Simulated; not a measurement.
# NaZn4As3, a composed functional: a self-consistent calculation at fixed positions

Program: an electronic-structure code (development build), plane waves with its own PAW datasets. The cell is strained, with displaced atoms. It was generated, and needn't be a real material.

## Input

Lengths are in Å, energies in eV and positions fractional. Keys for the starting density, mixing and convergence are left out.

```yaml
crystal:
  lattice:
    - [2.076012, 3.493544, 0.041566]
    - [-2.056434, 3.482241, -0.00317]
    - [0.110999, -2.267024, 11.028803]
  atoms:
    - { symbol: Na, position: [0.49937, 0.503828, 0.508928] }
    - { symbol: Zn, position: [0.062125, 0.111723, 0.282619] }
    - { symbol: Zn, position: [0.848095, 0.985135, 0.723962] }
    - { symbol: Zn, position: [0.298008, 0.322564, 0.899671] }
    - { symbol: Zn, position: [0.734516, 0.675942, 0.110964] }
    - { symbol: As, position: [0.240537, 0.215385, 0.696663] }
    - { symbol: As, position: [0.780503, 0.747371, 0.317224] }
    - { symbol: As, position: [0.022063, 0.014451, 0.0115] }
kpoints:
  mp_grid: { grid: [5, 5, 2], shift: [0.5, 0.0, 0.5] }
magnetization:
  spin_polarized: false
scf:
  occupations: { method: fermi_dirac }
  lower_state_search: "off"
hamiltonian:
  pseudopotentials: { kind: paw }
  xc: { exchange: { slater: 0.26, rpw86: 0.74 }, correlation: lyp }
basis:
  ecutwfc: 420
```

## Result

- Free energy: -29287.6595 eV per cell, -3660.9574 eV per atom (its zero depends on the PAW datasets)
- Energy extrapolated to zero smearing: -29287.6547 eV per cell
- Valence electrons: 102
- k-points at the start of the run: 25
- Spin: not polarised

Electrons near each atom are the smooth valence density's integral over a sphere (radii in Å: Na 1.40, Zn 1.40, As 1.40). The spheres may overlap, only waves up to 11 Å⁻¹ are summed, and the values aren't ionic charges.

| Atom | Electrons |
|---|---|
| Na 1 | 8.25 |
| Zn 2 | 11.50 |
| Zn 3 | 11.57 |
| Zn 4 | 11.36 |
| Zn 5 | 11.40 |
| As 6 | 14.52 |
| As 7 | 14.42 |
| As 8 | 14.21 |

Long-wave Fourier components of the smooth valence density, as its integral over the cell times exp(-iG·r), in electrons:

| h k l | d, Å | Re | Im |
|---|---|---|---|
| 0 0 1 | 11.039 | 9.09 | -0.63 |
| 0 0 2 | 5.520 | -12.8 | -0.62 |
| 0 0 3 | 3.680 | 26.9 | -3.79 |
| 1 0 0 | 3.552 | 17.0 | 2.56 |
| 0 1 0 | 3.522 | 14.2 | -5.62 |
| 0 1 -1 | 3.477 | -15.6 | -5.09 |
| 1 0 -1 | 3.466 | -9.07 | 3.67 |
| 1 1 -1 | 3.465 | 16.9 | -1.40 |
| 1 1 0 | 3.420 | -9.29 | -2.54 |
| 1 0 1 | 3.302 | 31.1 | -9.19 |
| 0 1 1 | 3.245 | 30.6 | 2.07 |
| 1 1 -2 | 3.202 | 29.1 | 1.76 |
| 0 1 -2 | 3.143 | -17.3 | 5.80 |
| 1 0 -2 | 3.107 | -16.8 | -5.04 |

This state isn't known to be the ground state.
